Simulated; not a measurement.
# Gd2Br2O2, a composed functional: a self-consistent calculation at fixed positions

Program: an electronic-structure code (development build), plane waves with its own PAW datasets. The cell is a known structure type with other elements put in, at an estimated volume. It was generated, and needn't be a real material.

## Input

Lengths are in Å, energies in eV and positions fractional. Keys for the starting density, mixing and convergence are left out.

```yaml
crystal:
  lattice:
    - [3.88177268, 0.0, 0.0]
    - [0.0, 3.88177268, 0.0]
    - [0.0, 0.0, 8.61401805]
  atoms:
    - { symbol: Gd, position: [0.75, 0.75, 0.36724] }
    - { symbol: Gd, position: [0.25, 0.25, 0.63276] }
    - { symbol: Br, position: [0.25, 0.25, 0.1718] }
    - { symbol: Br, position: [0.75, 0.75, 0.8282] }
    - { symbol: O, position: [0.75, 0.25, 0.5] }
    - { symbol: O, position: [0.25, 0.75, 0.5] }
kpoints:
  mp_grid: { grid: [3, 3, 1], shift: [0, 0, 0] }
magnetization:
  spin_polarized: false
scf:
  occupations: { method: fermi_dirac }
hamiltonian:
  pseudopotentials: { kind: paw }
  xc: { exchange: pbe, correlation: pbe, exx: { coeff: 0.179 } }
basis:
  ecutwfc: 420
```

## Result

The hybrid ran on the mesh above. Its free energy and density were then corrected to a 5×5×2 mesh, by adding the change that a PBE run showed between the two meshes.

- Free energy: -25362.0754 eV per cell, -4227.0126 eV per atom (its zero depends on the PAW datasets)
- Valence electrons: 62
- Spin: not polarised

Electrons near each atom are the smooth valence density's integral over a sphere (radii in Å: Gd 1.40, Br 1.40, O 0.95). The spheres may overlap, only waves up to 11 Å⁻¹ are summed, and the values aren't ionic charges.

| Atom | Electrons |
|---|---|
| Gd 1 | 15.83 |
| Gd 2 | 15.83 |
| Br 3 | 6.11 |
| Br 4 | 6.11 |
| O 5 | 5.77 |
| O 6 | 5.78 |

Long-wave Fourier components of the smooth valence density, as its integral over the cell times exp(-iG·r), in electrons:

| h k l | d, Å | Re | Im |
|---|---|---|---|
| 0 0 1 | 8.614 | -27.9 | 0.00 |
| 0 0 2 | 4.307 | 3.13 | 0.00 |
| 0 1 1 | 3.539 | 10.8 | -0.01 |
| 0 1 -1 | 3.539 | -10.8 | 0.00 |
| 1 0 1 | 3.539 | 10.8 | 0.01 |
| 1 0 -1 | 3.539 | -10.8 | 0.00 |
| 0 1 2 | 2.884 | -24.6 | 0.00 |
| 0 1 -2 | 2.884 | 24.6 | -0.01 |
| 1 0 2 | 2.884 | -24.6 | 0.00 |
| 1 0 -2 | 2.884 | 24.6 | 0.01 |
| 0 0 3 | 2.871 | 2.19 | 0.00 |
| 1 1 0 | 2.745 | -15.4 | 0.00 |
| 1 -1 0 | 2.745 | 15.4 | 0.00 |
| 1 1 1 | 2.615 | 2.17 | 0.00 |

This state isn't known to be the ground state.
